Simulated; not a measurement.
# Zr2Se4Na2Ge2Be2, r2SCAN: a self-consistent calculation at fixed positions

Program: an electronic-structure code (development build), plane waves with its own PAW datasets. The cell is a stack of two films. It was generated, and needn't be a real material.

## Input

Lengths are in Å, energies in eV and positions fractional. Keys for the starting density, mixing and convergence are left out.

```yaml
crystal:
  lattice:
    - [6.610029, 0.066017, 0.058063]
    - [-0.038794, -3.759862, 0.009294]
    - [0.094676, -0.025788, 10.731008]
  atoms:
    - { symbol: Zr, position: [0.671773, 0.057236, 0.123076] }
    - { symbol: Zr, position: [0.665117, 0.587317, 0.375809] }
    - { symbol: Se, position: [0.952356, 0.612269, 0.043801] }
    - { symbol: Se, position: [0.938689, 0.050134, 0.297742] }
    - { symbol: Se, position: [0.425703, 0.563386, 0.22142] }
    - { symbol: Se, position: [0.428839, 0.054576, 0.454995] }
    - { symbol: Na, position: [0.393702, 0.265209, 0.840914] }
    - { symbol: Na, position: [0.158693, 0.767781, 0.606389] }
    - { symbol: Ge, position: [0.980325, 0.333988, 0.842744] }
    - { symbol: Ge, position: [0.547354, 0.779881, 0.632403] }
    - { symbol: Be, position: [0.784038, 0.236295, 0.636021] }
    - { symbol: Be, position: [0.7876, 0.740626, 0.85247] }
kpoints:
  mp_grid: { grid: [3, 5, 2], shift: [0.0, 0.5, 0.0] }
magnetization:
  spin_polarized: false
scf:
  occupations: { method: fermi_dirac }
  lower_state_search: "off"
hamiltonian:
  pseudopotentials: { kind: paw }
  xc: r2scan
basis:
  ecutwfc: 500
```

## Result

- Free energy: -42074.8804 eV per cell, -3506.2400 eV per atom (its zero depends on the PAW datasets)
- Energy extrapolated to zero smearing: -42074.7890 eV per cell
- Valence electrons: 138
- k-points at the start of the run: 16
- Spin: not polarised

Electrons near each atom are the smooth valence density's integral over a sphere (radii in Å: Zr 1.40, Se 1.40, Na 1.40, Ge 1.40, Be 1.31). The spheres may overlap, only waves up to 11 Å⁻¹ are summed, and the values aren't ionic charges.

| Atom | Electrons |
|---|---|
| Zr 1 | 10.03 |
| Zr 2 | 10.32 |
| Se 3 | 15.14 |
| Se 4 | 15.16 |
| Se 5 | 15.37 |
| Se 6 | 15.37 |
| Na 7 | 8.29 |
| Na 8 | 8.36 |
| Ge 9 | 13.13 |
| Ge 10 | 13.13 |
| Be 11 | 1.52 |
| Be 12 | 1.90 |

Long-wave Fourier components of the smooth valence density, as its integral over the cell times exp(-iG·r), in electrons:

| h k l | d, Å | Re | Im |
|---|---|---|---|
| 0 0 1 | 10.730 | -5.61 | -17.4 |
| 1 0 0 | 6.608 | -9.38 | 10.8 |
| 1 0 1 | 5.672 | 39.5 | 13.9 |
| 1 0 -1 | 5.583 | 15.4 | 2.61 |
| 0 0 2 | 5.365 | -8.81 | 1.75 |
| 1 0 2 | 4.202 | 1.83 | 9.19 |
| 1 0 -2 | 4.130 | 0.82 | -10.4 |
| 0 1 0 | 3.759 | -0.15 | 7.49 |
| 0 0 3 | 3.577 | -2.60 | 6.06 |
| 0 1 1 | 3.554 | -17.1 | -15.6 |
| 0 1 -1 | 3.542 | -25.8 | -7.34 |
| 2 0 0 | 3.304 | 41.1 | 19.4 |
| 1 -1 0 | 3.296 | -2.54 | 8.51 |
| 1 1 0 | 3.239 | -6.21 | -4.61 |

This state isn't known to be the ground state.
